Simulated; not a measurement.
# Sm2Cd2S4O2, PBE: a self-consistent calculation at fixed positions

Program: an electronic-structure code (development build), plane waves with its own PAW datasets. The cell is a known structure type with other elements put in, then strained and with its atoms displaced. It was generated, and needn't be a real material.

## Input

Lengths are in Å, energies in eV and positions fractional. Keys for the starting density, mixing and convergence are left out.

```yaml
crystal:
  lattice:
    - [4.024899, 0.022914, -0.017394]
    - [0.02298, 3.998051, -0.02505]
    - [-0.054252, -0.077909, 12.397319]
  atoms:
    - { symbol: Sm, position: [0.236538, 0.300321, 0.100154] }
    - { symbol: Sm, position: [0.743428, 0.732735, 0.896809] }
    - { symbol: Cd, position: [0.256115, 0.240041, 0.61284] }
    - { symbol: Cd, position: [0.731231, 0.734032, 0.403243] }
    - { symbol: S, position: [0.24931, 0.257606, 0.434626] }
    - { symbol: S, position: [0.742816, 0.716195, 0.586794] }
    - { symbol: S, position: [0.224337, 0.241939, 0.798074] }
    - { symbol: S, position: [0.778255, 0.730397, 0.215224] }
    - { symbol: O, position: [0.784479, 0.249406, 0.997586] }
    - { symbol: O, position: [0.296581, 0.795261, 0.003485] }
kpoints:
  mp_grid: { grid: [5, 5, 2], shift: [0.0, 0.5, 0.5] }
magnetization:
  spin_polarized: false
scf:
  occupations: { method: fermi_dirac }
  lower_state_search: "off"
hamiltonian:
  pseudopotentials: { kind: paw }
  xc: pbe
basis:
  ecutwfc: 420
```

## Result

- Free energy: -37741.5274 eV per cell, -3774.1527 eV per atom (its zero depends on the PAW datasets)
- Energy extrapolated to zero smearing: -37740.7777 eV per cell
- Valence electrons: 108
- k-points at the start of the run: 25
- Spin: not polarised

Electrons near each atom are the smooth valence density's integral over a sphere (radii in Å: Sm 1.40, Cd 1.40, S 1.32, O 0.95). The spheres may overlap, only waves up to 11 Å⁻¹ are summed, and the values aren't ionic charges.

| Atom | Electrons |
|---|---|
| Sm 1 | 13.65 |
| Sm 2 | 13.63 |
| Cd 3 | 19.00 |
| Cd 4 | 18.91 |
| S 5 | 5.37 |
| S 6 | 5.32 |
| S 7 | 5.36 |
| S 8 | 5.31 |
| O 9 | 5.64 |
| O 10 | 5.63 |

Long-wave Fourier components of the smooth valence density, as its integral over the cell times exp(-iG·r), in electrons:

| h k l | d, Å | Re | Im |
|---|---|---|---|
| 0 0 1 | 12.396 | -1.59 | 2.30 |
| 0 0 2 | 6.198 | 25.1 | -0.88 |
| 0 0 3 | 4.132 | 8.73 | -1.29 |
| 1 0 0 | 4.025 | -1.19 | 0.02 |
| 0 1 0 | 3.998 | -4.94 | 0.12 |
| 1 0 -1 | 3.838 | -7.38 | -0.68 |
| 0 1 -1 | 3.819 | -11.3 | -3.88 |
| 1 0 1 | 3.818 | 12.1 | -1.18 |
| 0 1 1 | 3.791 | 9.71 | 2.14 |
| 1 0 -2 | 3.389 | 36.2 | 3.50 |
| 0 1 -2 | 3.379 | 36.6 | 1.13 |
| 1 0 2 | 3.362 | -39.9 | -0.31 |
| 0 1 2 | 3.341 | -37.1 | 1.69 |
| 0 0 4 | 3.099 | -28.1 | 4.14 |

This state isn't known to be the ground state.
